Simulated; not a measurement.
# IrRb2, r2SCAN: a self-consistent calculation at fixed positions

Program: an electronic-structure code (development build), plane waves with its own PAW datasets. The cell is a known structure type with other elements put in, at an estimated volume. It was generated, and needn't be a real material.

## Input

Lengths are in Å, energies in eV and positions fractional. Keys for the starting density, mixing and convergence are left out.

```yaml
crystal:
  lattice:
    - [0.0, 3.684497, 3.684497]
    - [3.684497, 0.0, 3.684497]
    - [3.684497, 3.684497, 0.0]
  atoms:
    - { symbol: Ir, position: [0.0, 0.0, 0.0] }
    - { symbol: Rb, position: [0.25, 0.25, 0.25] }
    - { symbol: Rb, position: [0.75, 0.75, 0.75] }
kpoints:
  mp_grid: { grid: [4, 4, 4], shift: [0.0, 0.0, 0.0] }
magnetization:
  spin_polarized: false
scf:
  occupations: { method: fermi_dirac }
  lower_state_search: "off"
hamiltonian:
  pseudopotentials: { kind: paw }
  xc: r2scan
basis:
  ecutwfc: 500
```

## Result

- Free energy: -18501.2462 eV per cell, -6167.0821 eV per atom (its zero depends on the PAW datasets)
- Energy extrapolated to zero smearing: -18501.1190 eV per cell
- Valence electrons: 35
- k-points at the start of the run: 8
- Spin: not polarised

Electrons near each atom are the smooth valence density's integral over a sphere (radii in Å: Ir 1.40, Rb 1.40). The spheres may overlap, only waves up to 11 Å⁻¹ are summed, and the values aren't ionic charges.

| Atom | Electrons |
|---|---|
| Ir 1 | 15.86 |
| Rb 2 | 7.54 |
| Rb 3 | 7.54 |

Long-wave Fourier components of the smooth valence density, as its integral over the cell times exp(-iG·r), in electrons:

| h k l | d, Å | Re | Im |
|---|---|---|---|
| 0 0 1 | 4.255 | 13.2 | 0.00 |
| 0 1 0 | 4.255 | 13.2 | 0.00 |
| 1 0 0 | 4.255 | 13.2 | 0.00 |
| 1 1 1 | 4.255 | 13.2 | 0.00 |
| 0 1 1 | 3.684 | 1.55 | 0.00 |
| 1 0 1 | 3.684 | 1.55 | 0.00 |
| 1 1 0 | 3.684 | 1.55 | 0.00 |
| 0 1 -1 | 2.605 | 15.3 | 0.00 |
| 1 0 -1 | 2.605 | 15.3 | 0.00 |
| 1 1 2 | 2.605 | 15.3 | 0.00 |
| 1 2 1 | 2.605 | 15.3 | 0.00 |
| 1 -1 0 | 2.605 | 15.3 | 0.00 |
| 2 1 1 | 2.605 | 15.3 | 0.00 |
| 0 1 2 | 2.222 | 6.82 | 0.00 |

This state isn't known to be the ground state.
